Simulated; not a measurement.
# I2Ga4H2, PBE: a self-consistent calculation at fixed positions

Program: an electronic-structure code (development build), plane waves with its own PAW datasets. The cell is a known structure type with other elements put in, at an estimated volume. It was generated, and needn't be a real material.

## Input

Lengths are in Å, energies in eV and positions fractional. Keys for the starting density, mixing and convergence are left out.

```yaml
crystal:
  lattice:
    - [4.24796, 0.0, 0.0]
    - [2.12398, -8.668883, 0.0]
    - [0.0, 0.0, -5.363223]
  atoms:
    - { symbol: I, position: [0.686, 0.628, 0.75] }
    - { symbol: I, position: [0.314, 0.372, 0.25] }
    - { symbol: Ga, position: [0.2852, 0.4296, 0.7074] }
    - { symbol: Ga, position: [0.7148, 0.5704, 0.2074] }
    - { symbol: Ga, position: [0.0738, 0.8524, 0.7098] }
    - { symbol: Ga, position: [0.9262, 0.1476, 0.2098] }
    - { symbol: H, position: [0.005434, 0.989131, 0.59239] }
    - { symbol: H, position: [0.994566, 0.010869, 0.09239] }
kpoints:
  mp_grid: { grid: [4, 2, 4], shift: [0.0, 0.5, 0.0] }
magnetization:
  spin_polarized: false
scf:
  occupations: { method: fermi_dirac }
  lower_state_search: "off"
hamiltonian:
  pseudopotentials: { kind: paw }
  xc: pbe
basis:
  ecutwfc: 420
```

## Result

- Free energy: -30182.2760 eV per cell, -3772.7845 eV per atom (its zero depends on the PAW datasets)
- Energy extrapolated to zero smearing: -30182.2273 eV per cell
- Valence electrons: 88
- k-points at the start of the run: 12
- Spin: not polarised

Electrons near each atom are the smooth valence density's integral over a sphere (radii in Å: I 1.40, Ga 1.40, H 0.66). The spheres may overlap, only waves up to 11 Å⁻¹ are summed, and the values aren't ionic charges.

| Atom | Electrons |
|---|---|
| I 1 | 15.18 |
| I 2 | 15.18 |
| Ga 3 | 12.07 |
| Ga 4 | 12.07 |
| Ga 5 | 12.15 |
| Ga 6 | 12.15 |
| H 7 | 0.80 |
| H 8 | 0.80 |

Long-wave Fourier components of the smooth valence density, as its integral over the cell times exp(-iG·r), in electrons:

| h k l | d, Å | Re | Im |
|---|---|---|---|
| 0 1 0 | 8.669 | -27.4 | 0.00 |
| 0 1 1 | 4.561 | -26.8 | -1.87 |
| 0 1 -1 | 4.561 | 26.8 | -1.87 |
| 0 2 0 | 4.334 | 8.11 | 0.00 |
| 1 0 0 | 4.126 | 6.04 | 0.00 |
| 1 1 0 | 4.126 | 6.04 | 0.00 |
| 1 2 0 | 3.423 | 37.8 | 0.00 |
| 1 -1 0 | 3.423 | 37.8 | 0.00 |
| 0 2 1 | 3.371 | -10.2 | -8.55 |
| 0 2 -1 | 3.371 | 10.2 | -8.55 |
| 1 0 1 | 3.270 | 6.27 | 6.96 |
| 1 0 -1 | 3.270 | -6.27 | 6.96 |
| 1 1 1 | 3.270 | -6.27 | -6.96 |
| 1 1 -1 | 3.270 | 6.27 | -6.96 |

This state isn't known to be the ground state.
